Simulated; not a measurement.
# Y2Se6Ag2Ba2, PBE: a self-consistent calculation at fixed positions

Program: an electronic-structure code (development build), plane waves with its own PAW datasets. The cell matches entry 1509225 of the Crystallography Open Database, at 0.997 times its volume per atom.

## Input

Lengths are in Å, energies in eV and positions fractional. Keys for the starting density, mixing and convergence are left out.

```yaml
crystal:
  lattice:
    - [4.234333, 0.0, 0.0]
    - [2.117167, -7.007277, 0.0]
    - [0.0, 0.0, -10.624291]
  atoms:
    - { symbol: "Y", position: [0.0, 0.0, 0.0] }
    - { symbol: "Y", position: [0.0, 0.0, 0.5] }
    - { symbol: Se, position: [0.63717, 0.72566, 0.95087] }
    - { symbol: Se, position: [0.36283, 0.27434, 0.45087] }
    - { symbol: Se, position: [0.36283, 0.27434, 0.04913] }
    - { symbol: Se, position: [0.63717, 0.72566, 0.54913] }
    - { symbol: Ag, position: [0.53155, 0.9369, 0.75] }
    - { symbol: Ag, position: [0.46845, 0.0631, 0.25] }
    - { symbol: Se, position: [0.0787, 0.8426, 0.25] }
    - { symbol: Se, position: [0.9213, 0.1574, 0.75] }
    - { symbol: Ba, position: [0.24967, 0.50066, 0.75] }
    - { symbol: Ba, position: [0.75033, 0.49934, 0.25] }
kpoints:
  mp_grid: { grid: [5, 3, 2], shift: [0.0, 0.0, 0.0] }
magnetization:
  spin_polarized: false
scf:
  occupations: { method: fermi_dirac }
  lower_state_search: "off"
hamiltonian:
  pseudopotentials: { kind: paw }
  xc: pbe
basis:
  ecutwfc: 420
```

## Result

- Free energy: -67610.7270 eV per cell, -5634.2272 eV per atom (its zero depends on the PAW datasets)
- Energy extrapolated to zero smearing: -67610.7268 eV per cell
- Valence electrons: 176
- k-points at the start of the run: 16
- Spin: not polarised

Electrons near each atom are the smooth valence density's integral over a sphere (radii in Å: Y 1.40, Se 1.40, Ag 1.40, Ba 1.40). The spheres may overlap, only waves up to 11 Å⁻¹ are summed, and the values aren't ionic charges.

| Atom | Electrons |
|---|---|
| Y 1 | 8.78 |
| Y 2 | 8.78 |
| Se 3 | 15.11 |
| Se 4 | 15.11 |
| Se 5 | 15.11 |
| Se 6 | 15.11 |
| Ag 7 | 18.20 |
| Ag 8 | 18.20 |
| Se 9 | 15.20 |
| Se 10 | 15.20 |
| Ba 11 | 7.36 |
| Ba 12 | 7.36 |

Long-wave Fourier components of the smooth valence density, as its integral over the cell times exp(-iG·r), in electrons:

| h k l | d, Å | Re | Im |
|---|---|---|---|
| 0 1 0 | 7.007 | 42.2 | 0.00 |
| 0 1 1 | 5.849 | -6.35 | 0.00 |
| 0 1 -1 | 5.849 | 6.35 | 0.00 |
| 0 0 2 | 5.312 | -12.1 | 0.00 |
| 0 1 2 | 4.233 | -23.7 | 0.00 |
| 0 1 -2 | 4.233 | -23.7 | 0.00 |
| 1 0 0 | 4.053 | -26.5 | 0.00 |
| 1 1 0 | 4.053 | -26.5 | 0.00 |
| 1 0 1 | 3.787 | -19.4 | 0.00 |
| 1 0 -1 | 3.787 | 19.4 | 0.00 |
| 1 1 1 | 3.787 | 19.4 | 0.00 |
| 1 1 -1 | 3.787 | -19.4 | 0.00 |
| 0 2 0 | 3.504 | -14.8 | 0.00 |
| 0 2 1 | 3.327 | 6.52 | 0.00 |

This state isn't known to be the ground state.
